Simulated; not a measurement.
# Fe6O8, PBE: a self-consistent calculation at fixed positions

Program: an electronic-structure code (development build), plane waves with its own PAW datasets. The cell is strained, with displaced atoms. It was generated, and needn't be a real material.

## Input

Lengths are in Å, energies in eV and positions fractional. Keys for the starting density, mixing and convergence are left out.

```yaml
crystal:
  lattice:
    - [-0.006511, 4.087375, 3.963867]
    - [4.000881, 0.057194, 3.900161]
    - [4.097498, 4.120287, -0.039422]
  atoms:
    - { symbol: Fe, position: [0.000685, 0.996082, 0.998584] }
    - { symbol: Fe, position: [0.242813, 0.250971, 0.251473] }
    - { symbol: Fe, position: [0.624355, 0.632631, 0.62474] }
    - { symbol: Fe, position: [0.12223, 0.631877, 0.622461] }
    - { symbol: Fe, position: [0.630246, 0.628416, 0.123985] }
    - { symbol: Fe, position: [0.624765, 0.129022, 0.625844] }
    - { symbol: O, position: [0.375312, 0.373732, 0.375742] }
    - { symbol: O, position: [0.374859, 0.877082, 0.878212] }
    - { symbol: O, position: [0.372077, 0.36799, 0.881711] }
    - { symbol: O, position: [0.87676, 0.370836, 0.875073] }
    - { symbol: O, position: [0.880989, 0.363098, 0.379775] }
    - { symbol: O, position: [0.877454, 0.869859, 0.875301] }
    - { symbol: O, position: [0.375975, 0.866384, 0.380665] }
    - { symbol: O, position: [0.876157, 0.882667, 0.364171] }
kpoints:
  mp_grid: { grid: [4, 4, 4], shift: [0.5, 0.5, 0.0] }
magnetization:
  spin_polarized: false
scf:
  occupations: { method: fermi_dirac }
  lower_state_search: "off"
hamiltonian:
  pseudopotentials: { kind: paw }
  xc: pbe
basis:
  ecutwfc: 420
```

## Result

- Free energy: -31415.2449 eV per cell, -2243.9461 eV per atom (its zero depends on the PAW datasets)
- Energy extrapolated to zero smearing: -31414.9295 eV per cell
- Valence electrons: 144
- k-points at the start of the run: 32
- Spin: not polarised

Electrons near each atom are the smooth valence density's integral over a sphere (radii in Å: Fe 1.40, O 0.95). The spheres may overlap, only waves up to 11 Å⁻¹ are summed, and the values aren't ionic charges.

| Atom | Electrons |
|---|---|
| Fe 1 | 17.96 |
| Fe 2 | 17.85 |
| Fe 3 | 16.17 |
| Fe 4 | 16.27 |
| Fe 5 | 16.25 |
| Fe 6 | 16.30 |
| O 7 | 5.72 |
| O 8 | 5.74 |
| O 9 | 5.73 |
| O 10 | 5.75 |
| O 11 | 5.78 |
| O 12 | 5.77 |
| O 13 | 5.76 |
| O 14 | 5.74 |

Long-wave Fourier components of the smooth valence density, as the integral over the cell of the density times exp(-iG·r), in electrons:

| h k l | d, Å | Re | Im |
|---|---|---|---|
| 0 0 1 | 4.712 | -5.65 | 5.55 |
| 1 0 0 | 4.664 | -4.36 | 5.75 |
| 1 1 1 | 4.650 | -6.73 | -5.10 |
| 0 1 0 | 4.564 | -4.42 | 6.33 |
| 1 0 1 | 4.074 | 0.08 | -0.40 |
| 0 1 1 | 4.051 | -0.27 | 0.63 |
| 1 1 0 | 3.951 | -0.33 | -0.23 |
| 1 1 2 | 2.905 | 22.2 | 0.59 |
| 1 0 -1 | 2.865 | 22.1 | 1.02 |
| 2 1 1 | 2.845 | 21.9 | 0.74 |
| 1 -1 0 | 2.841 | 22.0 | 0.39 |
| 0 1 -1 | 2.827 | 21.9 | -0.16 |
| 1 2 1 | 2.792 | 21.7 | 0.66 |
| 0 1 2 | 2.470 | 24.6 | 24.4 |

This state isn't known to be the ground state. Spin polarisation was switched off, and a magnetic state may lie much lower.
